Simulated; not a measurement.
# Pt3Zn3Ba2O4, a composed functional: a self-consistent calculation at fixed positions

Program: an electronic-structure code (development build), plane waves with its own PAW datasets. The cell is a stack of two films. It was generated, and needn't be a real material.

## Input

Lengths are in Å, energies in eV and positions fractional. Keys for the starting density, mixing and convergence are left out.

```yaml
crystal:
  lattice:
    - [3.723443, 0.046537, 0.003604]
    - [-0.049972, -3.959282, 0.013096]
    - [0.013209, -0.044703, 13.467897]
  atoms:
    - { symbol: Pt, position: [0.607026, 0.011489, 0.078478] }
    - { symbol: Pt, position: [0.593342, 0.484078, 0.223823] }
    - { symbol: Pt, position: [0.600568, 0.984113, 0.376735] }
    - { symbol: Zn, position: [0.106444, 0.500756, 0.066501] }
    - { symbol: Zn, position: [0.055135, 0.99241, 0.217331] }
    - { symbol: Zn, position: [0.124374, 0.536238, 0.381681] }
    - { symbol: Ba, position: [0.457375, 0.767668, 0.594689] }
    - { symbol: Ba, position: [0.955173, 0.249206, 0.846269] }
    - { symbol: O, position: [0.918937, 0.224319, 0.525308] }
    - { symbol: O, position: [0.4646, 0.75901, 0.778581] }
    - { symbol: O, position: [0.879537, 0.256445, 0.638884] }
    - { symbol: O, position: [0.449373, 0.743378, 0.904775] }
kpoints:
  mp_grid: { grid: [5, 5, 2], shift: [0.5, 0.5, 0.0] }
magnetization:
  spin_polarized: false
scf:
  occupations: { method: gaussian, width: 0.0293 }
  lower_state_search: "off"
hamiltonian:
  pseudopotentials: { kind: paw }
  xc: { exchange: { rpw86: 0.62, b88: 0.38 }, correlation: pbe }
basis:
  ecutwfc: 420
```

## Result

- Free energy: -62056.0103 eV per cell, -5171.3342 eV per atom (its zero depends on the PAW datasets)
- Energy extrapolated to zero smearing: -62056.0095 eV per cell
- Valence electrons: 134
- k-points at the start of the run: 26
- Spin: not polarised

Electrons near each atom are the smooth valence density's integral over a sphere (radii in Å: Pt 1.40, Zn 1.40, Ba 1.40, O 0.95). The spheres may overlap, only waves up to 11 Å⁻¹ are summed, and the values aren't ionic charges.

| Atom | Electrons |
|---|---|
| Pt 1 | 16.95 |
| Pt 2 | 16.98 |
| Pt 3 | 16.92 |
| Zn 4 | 11.24 |
| Zn 5 | 11.44 |
| Zn 6 | 11.30 |
| Ba 7 | 7.46 |
| Ba 8 | 7.39 |
| O 9 | 5.57 |
| O 10 | 5.52 |
| O 11 | 5.62 |
| O 12 | 5.47 |

Long-wave Fourier components of the smooth valence density, as its integral over the cell times exp(-iG·r), in electrons:

| h k l | d, Å | Re | Im |
|---|---|---|---|
| 0 0 1 | 13.468 | 4.12 | -34.4 |
| 0 0 2 | 6.734 | -6.54 | -4.16 |
| 0 0 3 | 4.489 | -0.61 | -8.52 |
| 0 1 0 | 3.958 | 5.26 | 1.85 |
| 0 1 1 | 3.804 | -1.86 | 1.53 |
| 0 1 -1 | 3.791 | -0.36 | 3.87 |
| 1 0 0 | 3.723 | -10.1 | 10.4 |
| 1 0 1 | 3.590 | 0.16 | 0.93 |
| 1 0 -1 | 3.586 | -9.03 | -5.93 |
| 0 1 2 | 3.422 | -4.64 | -3.11 |
| 0 1 -2 | 3.402 | 12.4 | -2.42 |
| 0 0 4 | 3.367 | -17.4 | -10.6 |
| 1 0 2 | 3.261 | 10.4 | -6.22 |
| 1 0 -2 | 3.255 | -1.13 | 1.81 |

This state isn't known to be the ground state.
